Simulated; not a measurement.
# Cd2Au2S3Cs2, B3LYP: a self-consistent calculation at fixed positions

Program: an electronic-structure code (development build), plane waves with its own PAW datasets. The cell is a crystal's, with a point defect. It was generated, and needn't be a real material.

## Input

Lengths are in Å, energies in eV and positions fractional. Keys for the starting density, mixing and convergence are left out.

```yaml
crystal:
  lattice:
    - [6.567943, 0.029233, 0.007915]
    - [3.252766, -7.014063, -0.009432]
    - [-0.007258, -0.011502, -6.044069]
  atoms:
    - { symbol: Cd, position: [0.742698, 0.993794, 0.514887] }
    - { symbol: Cd, position: [0.259882, 0.995797, 0.510688] }
    - { symbol: Au, position: [0.496268, 0.989555, 0.002904] }
    - { symbol: Au, position: [0.988724, 0.990769, 0.005257] }
    - { symbol: S, position: [0.614809, 0.768876, 0.734495] }
    - { symbol: S, position: [0.90054, 0.224756, 0.696941] }
    - { symbol: S, position: [0.10651, 0.790075, 0.27612] }
    - { symbol: Cs, position: [0.250424, 0.508006, 0.805613] }
    - { symbol: Cs, position: [0.757967, 0.491532, 0.209091] }
kpoints:
  mp_grid: { grid: [2, 2, 2], shift: [0, 0, 0] }
magnetization:
  spin_polarized: false
scf:
  occupations: { method: cold, width: 0.0128 }
hamiltonian:
  pseudopotentials: { kind: paw }
  xc: b3lyp
total_charge: -1
basis:
  ecutwfc: 420
```

## Result

The hybrid ran on the mesh above. Its free energy and density were then corrected to a 3×3×3 mesh, by adding the change that a BLYP run showed between the two meshes.

- Free energy: -56954.2035 eV per cell, -6328.2448 eV per atom (its zero depends on the PAW datasets)
- Valence electrons: 115
- k-points at the start of the run: 8
- Spin: not polarised

Electrons near each atom are the smooth valence density's integral over a sphere (radii in Å: Cd 1.40, Au 1.40, S 1.32, Cs 1.40). The spheres may overlap, only waves up to 11 Å⁻¹ are summed, and the values aren't ionic charges.

| Atom | Electrons |
|---|---|
| Cd 1 | 18.68 |
| Cd 2 | 18.72 |
| Au 3 | 17.92 |
| Au 4 | 18.04 |
| S 5 | 5.52 |
| S 6 | 5.36 |
| S 7 | 5.60 |
| Cs 8 | 6.71 |
| Cs 9 | 6.71 |

Long-wave Fourier components of the smooth valence density, as its integral over the cell times exp(-iG·r), in electrons:

| h k l | d, Å | Re | Im |
|---|---|---|---|
| 0 1 0 | 7.028 | 60.0 | 8.39 |
| 0 0 1 | 6.044 | -1.08 | 6.58 |
| 1 0 0 | 5.971 | 2.34 | 3.93 |
| 1 1 0 | 5.930 | 1.68 | -3.27 |
| 0 1 1 | 4.591 | -2.73 | 3.03 |
| 0 1 -1 | 4.574 | -9.31 | -0.82 |
| 1 0 -1 | 4.256 | -1.13 | 3.21 |
| 1 0 1 | 4.240 | 1.92 | -3.98 |
| 1 1 -1 | 4.234 | 2.60 | 5.49 |
| 1 1 1 | 4.232 | -1.10 | -1.60 |
| 1 -1 0 | 3.830 | -3.32 | 3.61 |
| 1 2 0 | 3.799 | -4.42 | -2.06 |
| 0 2 0 | 3.514 | 54.0 | 6.32 |
| 2 1 0 | 3.284 | 13.0 | 2.57 |

This state isn't known to be the ground state.
